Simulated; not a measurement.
# Fe2O4H2, a composed functional: a self-consistent calculation at fixed positions

Program: an electronic-structure code (development build), plane waves with its own PAW datasets. The cell matches entry 9017382 of the Crystallography Open Database, at 0.998 times its volume per atom.

## Input

Lengths are in Å, energies in eV and positions fractional. Keys for the starting density, mixing and convergence are left out.

```yaml
crystal:
  lattice:
    - [1.53415168, 6.26153764, 0.0]
    - [1.53415168, -6.26153764, 0.0]
    - [0.0, 0.0, -3.87385792]
  atoms:
    - { symbol: Fe, position: [0.686, 0.314, 0.75] }
    - { symbol: Fe, position: [0.314, 0.686, 0.25] }
    - { symbol: O, position: [0.2852, 0.7148, 0.7074] }
    - { symbol: O, position: [0.7148, 0.2852, 0.2074] }
    - { symbol: O, position: [0.0738, 0.9262, 0.7098] }
    - { symbol: O, position: [0.9262, 0.0738, 0.2098] }
    - { symbol: H, position: [0.0186, 0.9814, 0.615] }
    - { symbol: H, position: [0.9814, 0.0186, 0.115] }
kpoints:
  mp_grid: { grid: [6, 6, 5], shift: [0.0, 0.0, 0.5] }
magnetization:
  spin_polarized: false
scf:
  occupations: { method: fermi_dirac, width: 0.0812 }
  lower_state_search: "off"
hamiltonian:
  pseudopotentials: { kind: paw }
  xc: { exchange: pbe, correlation: pbe }
basis:
  ecutwfc: 420
```

## Result

- Free energy: -11256.7194 eV per cell, -1407.0899 eV per atom (its zero depends on the PAW datasets)
- Energy extrapolated to zero smearing: -11256.6080 eV per cell
- Valence electrons: 58
- k-points at the start of the run: 39
- Spin: not polarised

Electrons near each atom are the smooth valence density's integral over a sphere (radii in Å: Fe 1.40, O 0.95, H 0.66). The spheres may overlap, only waves up to 11 Å⁻¹ are summed, and the values aren't ionic charges.

| Atom | Electrons |
|---|---|
| Fe 1 | 16.27 |
| Fe 2 | 16.27 |
| O 3 | 5.69 |
| O 4 | 5.69 |
| O 5 | 5.99 |
| O 6 | 5.99 |
| H 7 | 1.68 |
| H 8 | 1.68 |

Long-wave Fourier components of the smooth valence density, as its integral over the cell times exp(-iG·r), in electrons:

| h k l | d, Å | Re | Im |
|---|---|---|---|
| 1 -1 0 | 6.261 | -21.8 | 0.00 |
| 1 -1 1 | 3.294 | 20.8 | 1.04 |
| 1 -1 -1 | 3.294 | -20.8 | 1.04 |
| 2 -2 0 | 3.131 | 3.24 | 0.00 |
| 0 1 0 | 2.980 | -1.63 | 0.00 |
| 1 0 0 | 2.980 | -1.63 | 0.00 |
| 1 -2 0 | 2.472 | 25.6 | 0.00 |
| 2 -1 0 | 2.472 | 25.6 | 0.00 |
| 2 -2 1 | 2.435 | -6.78 | 3.68 |
| 2 -2 -1 | 2.435 | 6.78 | 3.68 |
| 0 1 1 | 2.362 | 7.73 | -2.86 |
| 0 1 -1 | 2.362 | -7.73 | -2.86 |
| 1 0 1 | 2.362 | -7.73 | 2.86 |
| 1 0 -1 | 2.362 | 7.73 | 2.86 |

This state isn't known to be the ground state.
